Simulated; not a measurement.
# Co4Ga4Er4, PBEsol: a self-consistent calculation at fixed positions

Program: an electronic-structure code (development build), plane waves with its own PAW datasets. The cell matches entry 1525271 of the Crystallography Open Database, at 1.035 times its volume per atom.

## Input

Lengths are in Å, energies in eV and positions fractional. Keys for the starting density, mixing and convergence are left out.

```yaml
crystal:
  lattice:
    - [7.053382, 0.0, 0.0]
    - [0.0, 4.400145, 0.0]
    - [0.0, 0.0, 7.060463]
  atoms:
    - { symbol: Co, position: [0.803, 0.25, 0.608] }
    - { symbol: Co, position: [0.697, 0.75, 0.108] }
    - { symbol: Co, position: [0.303, 0.25, 0.892] }
    - { symbol: Co, position: [0.197, 0.75, 0.392] }
    - { symbol: Ga, position: [0.169, 0.25, 0.576] }
    - { symbol: Ga, position: [0.331, 0.75, 0.076] }
    - { symbol: Ga, position: [0.669, 0.25, 0.924] }
    - { symbol: Ga, position: [0.831, 0.75, 0.424] }
    - { symbol: Er, position: [0.014, 0.25, 0.183] }
    - { symbol: Er, position: [0.486, 0.75, 0.683] }
    - { symbol: Er, position: [0.514, 0.25, 0.317] }
    - { symbol: Er, position: [0.986, 0.75, 0.817] }
kpoints:
  mp_grid: { grid: [3, 4, 3], shift: [0.0, 0.0, 0.5] }
magnetization:
  spin_polarized: false
scf:
  occupations: { method: fermi_dirac }
  lower_state_search: "off"
hamiltonian:
  pseudopotentials: { kind: paw }
  xc: pbesol
basis:
  ecutwfc: 420
```

## Result

- Free energy: -83239.3031 eV per cell, -6936.6086 eV per atom (its zero depends on the PAW datasets)
- Energy extrapolated to zero smearing: -83238.1246 eV per cell
- Valence electrons: 208
- k-points at the start of the run: 12
- Spin: not polarised

Electrons near each atom are the smooth valence density's integral over a sphere (radii in Å: Co 1.39, Ga 1.40, Er 1.40). The spheres may overlap, only waves up to 11 Å⁻¹ are summed, and the values aren't ionic charges.

| Atom | Electrons |
|---|---|
| Co 1 | 16.65 |
| Co 2 | 16.65 |
| Co 3 | 16.65 |
| Co 4 | 16.65 |
| Ga 5 | 12.25 |
| Ga 6 | 12.25 |
| Ga 7 | 12.25 |
| Ga 8 | 12.25 |
| Er 9 | 20.08 |
| Er 10 | 20.08 |
| Er 11 | 20.08 |
| Er 12 | 20.08 |

Long-wave Fourier components of the smooth valence density, as its integral over the cell times exp(-iG·r), in electrons:

| h k l | d, Å | Re | Im |
|---|---|---|---|
| 1 0 1 | 4.990 | -4.75 | 0.00 |
| 1 0 -1 | 4.990 | -4.75 | 0.00 |
| 0 1 1 | 3.734 | -6.48 | 0.00 |
| 0 1 -1 | 3.734 | 6.48 | 0.00 |
| 0 0 2 | 3.530 | -8.41 | 0.00 |
| 2 0 0 | 3.527 | -0.79 | 0.00 |
| 1 1 1 | 3.300 | -11.5 | 0.00 |
| 1 1 -1 | 3.300 | -11.5 | 0.00 |
| 1 -1 1 | 3.300 | 11.5 | 0.00 |
| 1 -1 -1 | 3.300 | 11.5 | 0.00 |
| 1 0 2 | 3.157 | 17.3 | 0.00 |
| 1 0 -2 | 3.157 | -17.3 | 0.00 |
| 2 0 1 | 3.155 | -15.0 | 0.00 |
| 2 0 -1 | 3.155 | 15.0 | 0.00 |

This state isn't known to be the ground state.
